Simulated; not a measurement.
# AgHg2Ti, PBEsol: a self-consistent calculation at fixed positions

Program: an electronic-structure code (development build), plane waves with its own PAW datasets. The cell is a known structure type with other elements put in, then strained and with its atoms displaced. It was generated, and needn't be a real material.

## Input

Lengths are in Å, energies in eV and positions fractional. Keys for the starting density, mixing and convergence are left out.

```yaml
crystal:
  lattice:
    - [0.067032, 3.325042, 3.308613]
    - [3.267221, 0.031841, 3.343803]
    - [3.215862, 3.308874, 0.0832]
  atoms:
    - { symbol: Ag, position: [0.556193, 0.528258, 0.414352] }
    - { symbol: Hg, position: [0.785101, 0.8067, 0.687365] }
    - { symbol: Hg, position: [0.98408, 0.99768, 0.009302] }
    - { symbol: Ti, position: [0.244832, 0.254802, 0.268801] }
kpoints:
  mp_grid: { grid: [5, 5, 5], shift: [0.0, 0.5, 0.5] }
magnetization:
  spin_polarized: false
scf:
  occupations: { method: methfessel_paxton, width: 0.0281 }
  lower_state_search: "off"
hamiltonian:
  pseudopotentials: { kind: paw }
  xc: pbesol
basis:
  ecutwfc: 420
```

## Result

- Free energy: -37331.3549 eV per cell, -9332.8387 eV per atom (its zero depends on the PAW datasets)
- Energy extrapolated to zero smearing: -37331.3549 eV per cell
- Valence electrons: 71
- k-points at the start of the run: 63
- Spin: not polarised

Electrons near each atom are the smooth valence density's integral over a sphere (radii in Å: Ag 1.40, Hg 1.40, Ti 1.40). The spheres may overlap, only waves up to 11 Å⁻¹ are summed, and the values aren't ionic charges.

| Atom | Electrons |
|---|---|
| Ag 1 | 18.30 |
| Hg 2 | 18.86 |
| Hg 3 | 18.92 |
| Ti 4 | 10.84 |

Long-wave Fourier components of the smooth valence density, as its integral over the cell times exp(-iG·r), in electrons:

| h k l | d, Å | Re | Im |
|---|---|---|---|
| 1 1 1 | 3.839 | -1.54 | -5.29 |
| 0 1 0 | 3.790 | 5.25 | 8.01 |
| 1 0 0 | 3.734 | 4.43 | 12.2 |
| 0 0 1 | 3.710 | -4.46 | -3.16 |
| 1 0 1 | 3.301 | 5.64 | 1.42 |
| 1 1 0 | 3.283 | 5.88 | 1.98 |
| 0 1 1 | 3.206 | 4.82 | 4.75 |
| 2 1 1 | 2.345 | 33.6 | -6.19 |
| 1 2 1 | 2.337 | 33.4 | -6.80 |
| 0 1 -1 | 2.311 | 29.5 | -11.8 |
| 1 1 2 | 2.305 | 32.7 | 5.78 |
| 1 -1 0 | 2.295 | 34.0 | 0.70 |
| 1 0 -1 | 2.253 | 28.0 | -10.5 |
| 2 2 1 | 2.005 | 5.21 | 6.30 |

This state isn't known to be the ground state.
